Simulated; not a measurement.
# Li2ZrTl, a composed functional: a self-consistent calculation at fixed positions

Program: an electronic-structure code (development build), plane waves with its own PAW datasets. The cell is a known structure type with other elements put in, then strained and with its atoms displaced. It was generated, and needn't be a real material.

## Input

Lengths are in Å, energies in eV and positions fractional. Keys for the starting density, mixing and convergence are left out.

```yaml
crystal:
  lattice:
    - [0.101961, 3.409174, 3.19843]
    - [3.331235, 0.136701, 3.163689]
    - [3.413201, 3.456399, 0.054735]
  atoms:
    - { symbol: Li, position: [0.252624, 0.232918, 0.261033] }
    - { symbol: Zr, position: [0.75078, 0.741603, 0.74664] }
    - { symbol: Li, position: [0.511346, 0.487879, 0.500442] }
    - { symbol: Tl, position: [0.007935, 0.004006, 0.99005] }
kpoints:
  mp_grid: { grid: [5, 5, 5], shift: [0.0, 0.5, 0.5] }
magnetization:
  spin_polarized: false
scf:
  occupations: { method: fermi_dirac }
  lower_state_search: "off"
hamiltonian:
  pseudopotentials: { kind: paw }
  xc:
    exchange: { pbe: { weight: 1.0, kappa: 0.485, mu: 0.2529 } }
    correlation: { pbe: { weight: 1.0, beta: 0.0676 } }
basis:
  ecutwfc: 420
```

## Result

- Free energy: -16077.8626 eV per cell, -4019.4656 eV per atom (its zero depends on the PAW datasets)
- Energy extrapolated to zero smearing: -16077.8252 eV per cell
- Valence electrons: 31
- k-points at the start of the run: 63
- Spin: not polarised

Electrons near each atom are the smooth valence density's integral over a sphere (radii in Å: Li 1.40, Zr 1.40, Tl 1.40). The spheres may overlap, only waves up to 11 Å⁻¹ are summed, and the values aren't ionic charges.

| Atom | Electrons |
|---|---|
| Li 1 | 2.88 |
| Zr 2 | 10.07 |
| Li 3 | 2.89 |
| Tl 4 | 11.65 |

Long-wave Fourier components of the smooth valence density, as its integral over the cell times exp(-iG·r), in electrons:

| h k l | d, Å | Re | Im |
|---|---|---|---|
| 1 1 1 | 3.892 | 7.11 | -5.50 |
| 0 0 1 | 3.805 | 6.17 | 5.83 |
| 1 0 0 | 3.741 | 6.38 | 4.92 |
| 0 1 0 | 3.688 | 6.14 | 4.74 |
| 1 0 1 | 3.360 | 1.09 | 0.02 |
| 0 1 1 | 3.317 | 1.09 | -0.13 |
| 1 1 0 | 3.153 | 1.05 | -1.01 |
| 1 1 2 | 2.428 | 12.9 | 0.58 |
| 2 1 1 | 2.331 | 12.3 | -0.15 |
| 1 -1 0 | 2.298 | 12.0 | -0.78 |
| 1 2 1 | 2.291 | 11.9 | 0.63 |
| 1 0 -1 | 2.280 | 11.9 | -0.66 |
| 0 1 -1 | 2.268 | 11.8 | 0.11 |
| 2 1 2 | 2.060 | 2.02 | 2.00 |

This state isn't known to be the ground state.
